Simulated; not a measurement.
# Na2Tl2As2, r2SCAN: a self-consistent calculation at fixed positions

Program: an electronic-structure code (development build), plane waves with its own PAW datasets. The cell is a known structure type with other elements put in, then strained and with its atoms displaced. It was generated, and needn't be a real material.

## Input

Lengths are in Å, energies in eV and positions fractional. Keys for the starting density, mixing and convergence are left out.

```yaml
crystal:
  lattice:
    - [4.562689, -0.044821, 0.013682]
    - [-2.320161, 3.925791, -0.036124]
    - [0.025047, -0.061901, 8.287856]
  atoms:
    - { symbol: Na, position: [0.987928, 0.990299, 0.009973] }
    - { symbol: Na, position: [0.97401, 0.992911, 0.496501] }
    - { symbol: Tl, position: [0.347579, 0.668888, 0.735203] }
    - { symbol: Tl, position: [0.682591, 0.322339, 0.2464] }
    - { symbol: As, position: [0.28868, 0.658602, 0.248468] }
    - { symbol: As, position: [0.647728, 0.312155, 0.757499] }
kpoints:
  mp_grid: { grid: [5, 5, 2], shift: [0.5, 0.0, 0.0] }
magnetization:
  spin_polarized: false
scf:
  occupations: { method: fermi_dirac }
  lower_state_search: "off"
hamiltonian:
  pseudopotentials: { kind: paw }
  xc: r2scan
basis:
  ecutwfc: 500
```

## Result

- Free energy: -35623.1786 eV per cell, -5937.1964 eV per atom (its zero depends on the PAW datasets)
- Energy extrapolated to zero smearing: -35623.1181 eV per cell
- Valence electrons: 74
- k-points at the start of the run: 26
- Spin: not polarised

Electrons near each atom are the smooth valence density's integral over a sphere (radii in Å: Na 1.40, Tl 1.40, As 1.40). The spheres may overlap, only waves up to 11 Å⁻¹ are summed, and the values aren't ionic charges.

| Atom | Electrons |
|---|---|
| Na 1 | 8.23 |
| Na 2 | 8.22 |
| Tl 3 | 11.46 |
| Tl 4 | 11.53 |
| As 5 | 14.23 |
| As 6 | 14.14 |

Long-wave Fourier components of the smooth valence density, as its integral over the cell times exp(-iG·r), in electrons:

| h k l | d, Å | Re | Im |
|---|---|---|---|
| 0 0 1 | 8.287 | -0.04 | -0.81 |
| 0 0 2 | 4.144 | -27.2 | -1.82 |
| 1 -1 0 | 3.973 | -9.02 | 0.59 |
| 1 0 0 | 3.905 | -4.05 | 0.51 |
| 0 1 0 | 3.902 | -4.42 | -0.47 |
| 1 -1 1 | 3.600 | 4.13 | 1.08 |
| 1 -1 -1 | 3.565 | -4.32 | -4.95 |
| 0 1 -1 | 3.551 | -5.42 | -1.94 |
| 1 0 -1 | 3.536 | 5.86 | 6.39 |
| 1 0 1 | 3.529 | -5.69 | -5.39 |
| 0 1 1 | 3.510 | 5.49 | -0.27 |
| 1 -1 2 | 2.886 | 33.4 | 1.18 |
| 0 1 -2 | 2.862 | 26.1 | 1.77 |
| 1 -1 -2 | 2.850 | 29.6 | 1.47 |

This state isn't known to be the ground state.
